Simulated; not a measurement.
# ReK2Br6, PBE +U with spin-orbit coupling: a self-consistent calculation at fixed positions

Program: an electronic-structure code (development build), plane waves with its own PAW datasets. The cell is a known structure type with other elements put in, at an estimated volume. It was generated, and needn't be a real material.

## Input

Lengths are in Å, energies in eV and positions fractional. Keys for the starting density, mixing and convergence are left out.

```yaml
crystal:
  lattice:
    - [0.0, 5.26148042, 5.26148042]
    - [5.26148042, 0.0, 5.26148042]
    - [5.26148042, 5.26148042, 0.0]
  atoms:
    - { symbol: Re, position: [0.0, 0.0, 0.0] }
    - { symbol: K, position: [0.25, 0.25, 0.25] }
    - { symbol: K, position: [0.75, 0.75, 0.75] }
    - { symbol: Br, position: [0.761192608, 0.238807392, 0.238807392] }
    - { symbol: Br, position: [0.238807392, 0.761192608, 0.761192608] }
    - { symbol: Br, position: [0.238807392, 0.761192608, 0.238807392] }
    - { symbol: Br, position: [0.761192608, 0.238807392, 0.761192608] }
    - { symbol: Br, position: [0.238807392, 0.238807392, 0.761192608] }
    - { symbol: Br, position: [0.761192608, 0.761192608, 0.238807392] }
kpoints:
  mp_grid: { grid: [3, 3, 3], shift: [0.0, 0.0, 0.0] }
magnetization:
  noncollinear: true
  spin_orbit: true
scf:
  occupations: { method: gaussian, width: 0.036 }
hamiltonian:
  pseudopotentials: { kind: paw_fr }
  xc: pbe
  hubbard:
    projectors: all-electron-ortho-atomic
    sites: [{ species: Re, l: d, u_eff: 2.26 }]
    double_counting: amf
basis:
  ecutwfc: 420
```

## Result

- Free energy: -30680.8208 eV per cell, -3408.9801 eV per atom (its zero depends on the PAW datasets)
- Energy extrapolated to zero smearing: -30680.8189 eV per cell
- Valence electrons: 75
- k-points at the start of the run: 14 (the crystal's symmetry wasn't imposed)
- Spin: spinor wavefunctions, with every site's spin moment under 0.01 μB

Electrons near each atom are the smooth valence density's integral over a sphere (radii in Å: Re 1.40, K 1.40, Br 1.40). The spheres may overlap, only waves up to 11 Å⁻¹ are summed, and the values aren't ionic charges.

| Atom | Electrons |
|---|---|
| Re 1 | 13.47 |
| K 2 | 7.78 |
| K 3 | 7.78 |
| Br 4 | 6.12 |
| Br 5 | 6.12 |
| Br 6 | 6.12 |
| Br 7 | 6.12 |
| Br 8 | 6.12 |
| Br 9 | 6.12 |

Eigenvalues of the Hubbard occupation matrices (spin and orbital together):

- Re 1 5d: 0.24 0.24 0.43 0.43 0.43 0.43 0.70 0.70 0.98 0.98

Long-wave Fourier components of the smooth valence density, as its integral over the cell times exp(-iG·r), in electrons:

| h k l | d, Å | Re | Im |
|---|---|---|---|
| 0 0 1 | 6.075 | 15.0 | 0.00 |
| 0 1 0 | 6.075 | 15.0 | 0.00 |
| 1 0 0 | 6.075 | 15.0 | 0.00 |
| 1 1 1 | 6.075 | 15.0 | 0.00 |
| 0 1 1 | 5.261 | 8.53 | 0.00 |
| 1 0 1 | 5.261 | 8.53 | 0.00 |
| 1 1 0 | 5.261 | 8.44 | 0.00 |
| 0 1 -1 | 3.720 | 13.8 | 0.00 |
| 1 0 -1 | 3.720 | 13.8 | 0.00 |
| 1 1 2 | 3.720 | 13.8 | 0.00 |
| 1 -1 0 | 3.720 | 13.8 | 0.00 |
| 1 2 1 | 3.720 | 13.8 | 0.00 |
| 2 1 1 | 3.720 | 13.8 | 0.00 |
| 1 1 -1 | 3.173 | 8.14 | 0.00 |

A later search on this cell and these settings reached a state 44 meV per atom lower, so the state above isn't the ground state.
